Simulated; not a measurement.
# Ge4Fe4, r2SCAN: a self-consistent calculation at fixed positions

Program: an electronic-structure code (development build), plane waves with its own PAW datasets. The cell matches entry 1524803 of the Crystallography Open Database, at 1.015 times its volume per atom.

## Input

Lengths are in Å, energies in eV and positions fractional. Keys for the starting density, mixing and convergence are left out.

```yaml
crystal:
  lattice:
    - [4.712421, 0.0, 0.0]
    - [0.0, 4.712421, 0.0]
    - [0.0, 0.0, 4.712421]
  atoms:
    - { symbol: Ge, position: [0.842, 0.842, 0.842] }
    - { symbol: Ge, position: [0.658, 0.158, 0.342] }
    - { symbol: Ge, position: [0.342, 0.658, 0.158] }
    - { symbol: Ge, position: [0.158, 0.342, 0.658] }
    - { symbol: Fe, position: [0.135, 0.135, 0.135] }
    - { symbol: Fe, position: [0.365, 0.865, 0.635] }
    - { symbol: Fe, position: [0.635, 0.365, 0.865] }
    - { symbol: Fe, position: [0.865, 0.635, 0.365] }
kpoints:
  mp_grid: { grid: [4, 4, 4], shift: [0.0, 0.0, 0.0] }
magnetization:
  spin_polarized: false
scf:
  occupations: { method: fermi_dirac, width: 0.1078 }
  lower_state_search: "off"
hamiltonian:
  pseudopotentials: { kind: paw }
  xc: r2scan
basis:
  ecutwfc: 500
```

## Result

- Free energy: -35153.1161 eV per cell, -4394.1395 eV per atom (its zero depends on the PAW datasets)
- Energy extrapolated to zero smearing: -35152.9933 eV per cell
- Valence electrons: 120
- k-points at the start of the run: 11
- Spin: not polarised

Electrons near each atom are the smooth valence density's integral over a sphere (radii in Å: Ge 1.40, Fe 1.40). The spheres may overlap, only waves up to 11 Å⁻¹ are summed, and the values aren't ionic charges.

| Atom | Electrons |
|---|---|
| Ge 1 | 13.27 |
| Ge 2 | 13.27 |
| Ge 3 | 13.27 |
| Ge 4 | 13.27 |
| Fe 5 | 16.02 |
| Fe 6 | 16.02 |
| Fe 7 | 16.02 |
| Fe 8 | 16.02 |

Long-wave Fourier components of the smooth valence density, as its integral over the cell times exp(-iG·r), in electrons:

| h k l | d, Å | Re | Im |
|---|---|---|---|
| 0 1 1 | 3.332 | 0.00 | -5.47 |
| 0 1 -1 | 3.332 | 0.00 | -5.47 |
| 1 0 1 | 3.332 | 0.00 | -5.47 |
| 1 0 -1 | 3.332 | 0.00 | 5.47 |
| 1 1 0 | 3.332 | 0.00 | -5.47 |
| 1 -1 0 | 3.332 | 0.00 | -5.47 |
| 1 1 1 | 2.721 | 18.4 | -3.26 |
| 1 1 -1 | 2.721 | 18.4 | 3.26 |
| 1 -1 1 | 2.721 | 18.4 | 3.26 |
| 1 -1 -1 | 2.721 | 18.4 | -3.26 |
| 0 0 2 | 2.356 | -18.1 | 0.00 |
| 0 2 0 | 2.356 | -18.1 | 0.00 |
| 2 0 0 | 2.356 | -18.1 | 0.00 |
| 0 1 2 | 2.107 | 0.00 | -7.90 |

This state isn't known to be the ground state.
